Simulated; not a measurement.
# Te4Rb6, r2SCAN with spin-orbit coupling: a self-consistent calculation at fixed positions

Program: an electronic-structure code (development build), plane waves with its own PAW datasets. The cell is a known structure type with other elements put in, at an estimated volume. It was generated, and needn't be a real material.

## Input

Lengths are in Å, energies in eV and positions fractional. Keys for the starting density, mixing and convergence are left out.

```yaml
crystal:
  lattice:
    - [-9.579792, 0.0, 0.0]
    - [0.0, 0.0, 4.603131]
    - [0.0, 7.748251, 2.301566]
  atoms:
    - { symbol: Te, position: [0.75, 0.254, 0.492] }
    - { symbol: Te, position: [0.25, 0.746, 0.508] }
    - { symbol: Rb, position: [0.9392, 0.6602, 0.6796] }
    - { symbol: Rb, position: [0.0608, 0.3398, 0.3204] }
    - { symbol: Rb, position: [0.4392, 0.3398, 0.3204] }
    - { symbol: Rb, position: [0.5608, 0.6602, 0.6796] }
    - { symbol: Te, position: [0.0, 0.0, 0.0] }
    - { symbol: Te, position: [0.5, 0.0, 0.0] }
    - { symbol: Rb, position: [0.75, 0.4663, 0.0674] }
    - { symbol: Rb, position: [0.25, 0.5337, 0.9326] }
kpoints:
  mp_grid: { grid: [2, 4, 3], shift: [0.0, 0.0, 0.5] }
magnetization:
  noncollinear: true
  spin_orbit: true
scf:
  occupations: { method: methfessel_paxton, width: 0.0385 }
hamiltonian:
  pseudopotentials: { kind: paw_fr }
  xc: r2scan
basis:
  ecutwfc: 500
```

## Result

- Free energy: -47583.9235 eV per cell, -4758.3924 eV per atom (its zero depends on the PAW datasets)
- Energy extrapolated to zero smearing: -47583.9227 eV per cell
- Valence electrons: 118
- k-points at the start of the run: 14
- Spin: spinor wavefunctions, with every site's spin moment under 0.01 μB

Electrons near each atom are the smooth valence density's integral over a sphere (radii in Å: Te 1.40, Rb 1.40). The spheres may overlap, only waves up to 11 Å⁻¹ are summed, and the values aren't ionic charges.

| Atom | Electrons |
|---|---|
| Te 1 | 14.26 |
| Te 2 | 14.26 |
| Rb 3 | 7.55 |
| Rb 4 | 7.55 |
| Rb 5 | 7.55 |
| Rb 6 | 7.55 |
| Te 7 | 14.21 |
| Te 8 | 14.21 |
| Rb 9 | 7.54 |
| Rb 10 | 7.54 |

Long-wave Fourier components of the smooth valence density, as its integral over the cell times exp(-iG·r), in electrons:

| h k l | d, Å | Re | Im |
|---|---|---|---|
| 0 0 1 | 7.748 | 0.91 | 0.00 |
| 1 0 1 | 6.024 | -2.27 | 0.00 |
| 1 0 -1 | 6.024 | 2.27 | 0.00 |
| 2 0 0 | 4.790 | 5.62 | 0.00 |
| 0 1 0 | 4.413 | -0.36 | 0.00 |
| 0 1 1 | 4.413 | -0.36 | 0.00 |
| 2 0 1 | 4.074 | 30.1 | 0.00 |
| 2 0 -1 | 4.074 | 30.1 | 0.00 |
| 1 1 0 | 4.008 | 18.8 | 0.00 |
| 1 -1 0 | 4.008 | -18.8 | 0.00 |
| 1 1 1 | 4.008 | -18.8 | 0.00 |
| 1 -1 -1 | 4.008 | 18.8 | 0.00 |
| 0 0 2 | 3.874 | 39.3 | 0.00 |
| 1 0 2 | 3.592 | 11.3 | 0.00 |

This state isn't known to be the ground state.
